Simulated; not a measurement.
# CBr4, a composed functional: a self-consistent calculation at fixed positions

Program: an electronic-structure code (development build), plane waves with its own PAW datasets. The system is an isolated atom, molecule or cluster in a periodic box.

## Input

Lengths are in Å, energies in eV and positions fractional. Keys for the starting density, mixing and convergence are left out.

```yaml
crystal:
  lattice:
    - [10.528375, 0.0, 0.0]
    - [0.0, 10.371299, 0.0]
    - [0.0, 0.0, 10.514106]
  atoms:
    - { symbol: C, position: [0.531562688, 0.545974168, 0.508387935] }
    - { symbol: Br, position: [0.564512165, 0.642113377, 0.353025649] }
    - { symbol: Br, position: [0.551856821, 0.357886623, 0.480953743] }
    - { symbol: Br, position: [0.352547198, 0.574751883, 0.560913156] }
    - { symbol: Br, position: [0.647452802, 0.602642624, 0.646974351] }
kpoints:
  mp_grid: { grid: [1, 1, 1], shift: [0, 0, 0] }
magnetization:
  spin_polarized: false
scf:
  occupations: { method: gaussian, width: 0.0473 }
hamiltonian:
  pseudopotentials: { kind: paw }
  xc:
    exchange: hjs_pbesol
    correlation: pbesol
    exx: { coeff: 0.326, omega: 0.213 }
basis:
  ecutwfc: 420
```

## Result

- Free energy: -11271.0373 eV per cell, -2254.2075 eV per atom (its zero depends on the PAW datasets)
- Valence electrons: 32
- k-points at the start of the run: 1
- Spin: not polarised

Electrons near each atom are the smooth valence density's integral over a sphere (radii in Å: C 1.06, Br 1.40). The spheres may overlap, only waves up to 11 Å⁻¹ are summed, and the values aren't ionic charges.

| Atom | Electrons |
|---|---|
| C 1 | 3.71 |
| Br 2 | 6.15 |
| Br 3 | 6.12 |
| Br 4 | 6.12 |
| Br 5 | 6.11 |

Long-wave Fourier components of the smooth valence density, as its integral over the cell times exp(-iG·r), in electrons:

| h k l | d, Å | Re | Im |
|---|---|---|---|
| 1 0 0 | 10.528 | -23.6 | 5.34 |
| 0 0 1 | 10.514 | -24.1 | 1.85 |
| 0 1 0 | 10.371 | -22.7 | 7.84 |
| 1 0 1 | 7.440 | 18.1 | -1.92 |
| 1 0 -1 | 7.440 | 18.0 | -3.11 |
| 1 1 0 | 7.388 | 15.3 | -7.61 |
| 1 -1 0 | 7.388 | 17.7 | 1.74 |
| 0 1 1 | 7.384 | 16.5 | -6.44 |
| 0 1 -1 | 7.384 | 18.1 | -1.42 |
| 1 1 1 | 6.045 | -13.4 | 3.27 |
| 1 1 -1 | 6.045 | -12.8 | 2.72 |
| 1 -1 1 | 6.045 | -11.8 | -0.19 |
| 1 -1 -1 | 6.045 | -13.0 | -1.52 |
| 2 0 0 | 5.264 | 7.69 | -7.97 |

This state isn't known to be the ground state.
